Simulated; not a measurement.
# I3GeCs, a composed functional: a self-consistent calculation at fixed positions

Program: an electronic-structure code (development build), plane waves with its own PAW datasets. The cell is a crystal's, with a point defect. It was generated, and needn't be a real material.

## Input

Lengths are in Å, energies in eV and positions fractional. Keys for the starting density, mixing and convergence are left out.

```yaml
crystal:
  lattice:
    - [4.216382, 2.463837, 3.6522]
    - [-4.156964, 2.42137, 3.61096]
    - [-0.007069, -4.79203, 3.568004]
  atoms:
    - { symbol: I, position: [0.496279, 0.011922, 0.520935] }
    - { symbol: I, position: [0.503067, 0.515148, 0.997484] }
    - { symbol: Ge, position: [0.997881, 0.51815, 0.505523] }
    - { symbol: Cs, position: [0.008571, 0.013573, 0.012114] }
    - { symbol: I, position: [0.536075, 0.538538, 0.542708] }
kpoints:
  mp_grid: { grid: [3, 3, 3], shift: [0.0, 0.0, 0.0] }
magnetization:
  spin_polarized: false
scf:
  occupations: { method: fermi_dirac, width: 0.0243 }
  lower_state_search: "off"
hamiltonian:
  pseudopotentials: { kind: paw }
  xc:
    exchange: { pbe: { weight: 1.0, kappa: 1.085, mu: 0.1001 } }
    correlation: pbe
basis:
  ecutwfc: 420
```

## Result

- Free energy: -31987.4806 eV per cell, -6397.4961 eV per atom (its zero depends on the PAW datasets)
- Energy extrapolated to zero smearing: -31987.4727 eV per cell
- Valence electrons: 74
- k-points at the start of the run: 14
- Spin: not polarised

Electrons near each atom are the smooth valence density's integral over a sphere (radii in Å: I 1.40, Ge 1.40, Cs 1.40). The spheres may overlap, only waves up to 11 Å⁻¹ are summed, and the values aren't ionic charges.

| Atom | Electrons |
|---|---|
| I 1 | 15.09 |
| I 2 | 15.12 |
| Ge 3 | 12.41 |
| Cs 4 | 6.68 |
| I 5 | 15.08 |

Long-wave Fourier components of the smooth valence density, as its integral over the cell times exp(-iG·r), in electrons:

| h k l | d, Å | Re | Im |
|---|---|---|---|
| 1 0 0 | 6.089 | -24.8 | 3.05 |
| 0 1 0 | 6.006 | -19.9 | 4.62 |
| 0 0 1 | 5.968 | -19.9 | 5.91 |
| 1 1 0 | 4.371 | 5.12 | -6.20 |
| 1 0 1 | 4.330 | 4.89 | -7.86 |
| 0 1 1 | 4.309 | 1.75 | -4.98 |
| 1 0 -1 | 4.197 | 6.14 | 2.48 |
| 1 -1 0 | 4.186 | 6.35 | -1.40 |
| 0 1 -1 | 4.161 | 3.19 | 0.08 |
| 1 1 1 | 3.610 | 28.9 | 2.19 |
| 1 1 -1 | 3.449 | 25.5 | 0.76 |
| 1 -1 -1 | 3.432 | 25.3 | 2.22 |
| 1 -1 1 | 3.422 | 25.5 | 4.23 |
| 2 0 0 | 3.045 | 42.2 | -4.46 |

This state isn't known to be the ground state.
